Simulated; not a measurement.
# H12Ga4, r2SCAN: a self-consistent calculation at fixed positions

Program: an electronic-structure code (development build), plane waves with its own PAW datasets. The cell is a known structure type with other elements put in, at an estimated volume. It was generated, and needn't be a real material.

## Input

Lengths are in Å, energies in eV and positions fractional. Keys for the starting density, mixing and convergence are left out.

```yaml
crystal:
  lattice:
    - [5.051072, 0.0, 0.0]
    - [0.0, 7.455329, 0.0]
    - [-1.755919, 0.0, 6.358332]
  atoms:
    - { symbol: H, position: [0.212, 0.507, 0.806] }
    - { symbol: H, position: [0.288, 0.007, 0.694] }
    - { symbol: H, position: [0.788, 0.493, 0.194] }
    - { symbol: H, position: [0.712, 0.993, 0.306] }
    - { symbol: H, position: [0.12, 0.374, 0.479] }
    - { symbol: H, position: [0.38, 0.874, 0.021] }
    - { symbol: H, position: [0.88, 0.626, 0.521] }
    - { symbol: H, position: [0.62, 0.126, 0.979] }
    - { symbol: H, position: [0.797, 0.354, 0.669] }
    - { symbol: H, position: [0.703, 0.854, 0.831] }
    - { symbol: H, position: [0.203, 0.646, 0.331] }
    - { symbol: H, position: [0.297, 0.146, 0.169] }
    - { symbol: Ga, position: [0.00205, 0.45871, 0.64507] }
    - { symbol: Ga, position: [0.49795, 0.95871, 0.85493] }
    - { symbol: Ga, position: [0.99795, 0.54129, 0.35493] }
    - { symbol: Ga, position: [0.50205, 0.04129, 0.14507] }
kpoints:
  mp_grid: { grid: [4, 3, 3], shift: [0.5, 0.5, 0.0] }
magnetization:
  spin_polarized: false
scf:
  occupations: { method: fermi_dirac }
  lower_state_search: "off"
hamiltonian:
  pseudopotentials: { kind: paw }
  xc: r2scan
basis:
  ecutwfc: 500
```

## Result

- Free energy: -15342.4528 eV per cell, -958.9033 eV per atom (its zero depends on the PAW datasets)
- Energy extrapolated to zero smearing: -15342.4528 eV per cell
- Valence electrons: 64
- k-points at the start of the run: 12
- Spin: not polarised

Electrons near each atom are the smooth valence density's integral over a sphere (radii in Å: H 0.66, Ga 1.40). The spheres may overlap, only waves up to 11 Å⁻¹ are summed, and the values aren't ionic charges.

| Atom | Electrons |
|---|---|
| H 1 | 0.83 |
| H 2 | 0.83 |
| H 3 | 0.83 |
| H 4 | 0.83 |
| H 5 | 0.80 |
| H 6 | 0.80 |
| H 7 | 0.80 |
| H 8 | 0.80 |
| H 9 | 0.83 |
| H 10 | 0.83 |
| H 11 | 0.83 |
| H 12 | 0.83 |
| Ga 13 | 13.63 |
| Ga 14 | 13.63 |
| Ga 15 | 13.63 |
| Ga 16 | 13.63 |

Long-wave Fourier components of the smooth valence density, as its integral over the cell times exp(-iG·r), in electrons:

| h k l | d, Å | Re | Im |
|---|---|---|---|
| 0 1 1 | 4.838 | 28.2 | 0.00 |
| 0 1 -1 | 4.838 | 28.2 | 0.00 |
| 1 0 -1 | 4.485 | -29.4 | 0.00 |
| 1 1 0 | 4.077 | -43.3 | 0.00 |
| 1 -1 0 | 4.077 | -43.3 | 0.00 |
| 1 1 -1 | 3.843 | -8.43 | 0.00 |
| 1 -1 -1 | 3.843 | 8.43 | 0.00 |
| 0 2 0 | 3.728 | 37.6 | 0.00 |
| 1 0 1 | 3.448 | -25.8 | 0.00 |
| 0 2 1 | 3.216 | -16.9 | 0.00 |
| 0 2 -1 | 3.216 | 16.9 | 0.00 |
| 0 0 2 | 3.179 | -10.4 | 0.00 |
| 1 1 1 | 3.130 | 8.17 | 0.00 |
| 1 -1 1 | 3.130 | -8.17 | 0.00 |

This state isn't known to be the ground state.
